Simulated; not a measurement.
# CdN2Zn2, RPBE: a self-consistent calculation at fixed positions

Program: an electronic-structure code (development build), plane waves with its own PAW datasets. The cell is a known structure type with other elements put in, then strained and with its atoms displaced. It was generated, and needn't be a real material.

## Input

Lengths are in Å, energies in eV and positions fractional. Keys for the starting density, mixing and convergence are left out.

```yaml
crystal:
  lattice:
    - [3.749913, 3.665169, -0.001207]
    - [3.742029, -3.657285, 0.076247]
    - [-0.036247, 0.037413, -3.559003]
  atoms:
    - { symbol: Cd, position: [0.024921, 0.003533, 0.976805] }
    - { symbol: "N", position: [0.287878, 0.754103, 0.012226] }
    - { symbol: "N", position: [0.730912, 0.224268, 0.032402] }
    - { symbol: Zn, position: [0.218695, 0.22737, 0.521293] }
    - { symbol: Zn, position: [0.759201, 0.753477, 0.49403] }
kpoints:
  mp_grid: { grid: [4, 4, 5], shift: [0.0, 0.0, 0.5] }
magnetization:
  spin_polarized: false
scf:
  occupations: { method: fermi_dirac, width: 0.1162 }
  lower_state_search: "off"
hamiltonian:
  pseudopotentials: { kind: paw }
  xc: rpbe
basis:
  ecutwfc: 420
```

## Result

- Free energy: -15672.0340 eV per cell, -3134.4068 eV per atom (its zero depends on the PAW datasets)
- Energy extrapolated to zero smearing: -15671.9404 eV per cell
- Valence electrons: 54
- k-points at the start of the run: 42
- Spin: not polarised

Electrons near each atom are the smooth valence density's integral over a sphere (radii in Å: Cd 1.40, N 1.02, Zn 1.40). The spheres may overlap, only waves up to 11 Å⁻¹ are summed, and the values aren't ionic charges.

| Atom | Electrons |
|---|---|
| Cd 1 | 19.71 |
| N 2 | 4.49 |
| N 3 | 4.47 |
| Zn 4 | 11.02 |
| Zn 5 | 10.77 |

Long-wave Fourier components of the smooth valence density, as its integral over the cell times exp(-iG·r), in electrons:

| h k l | d, Å | Re | Im |
|---|---|---|---|
| 1 0 0 | 5.242 | 18.0 | -2.40 |
| 0 1 0 | 5.229 | 19.7 | -0.23 |
| 1 1 0 | 3.745 | 4.59 | -5.02 |
| 1 -1 0 | 3.661 | 25.5 | -0.85 |
| 0 0 1 | 3.558 | 4.16 | 1.99 |
| 0 1 -1 | 2.982 | 11.3 | -2.36 |
| 1 0 1 | 2.945 | 11.7 | -0.01 |
| 1 0 -1 | 2.943 | 7.43 | -4.52 |
| 0 1 1 | 2.902 | 13.1 | 1.60 |
| 2 0 0 | 2.621 | -8.70 | -5.22 |
| 0 2 0 | 2.615 | -8.73 | -3.20 |
| 1 1 -1 | 2.606 | 31.2 | -0.41 |
| 1 -1 1 | 2.579 | -8.86 | 2.29 |
| 1 1 1 | 2.554 | 32.3 | 0.12 |

This state isn't known to be the ground state.
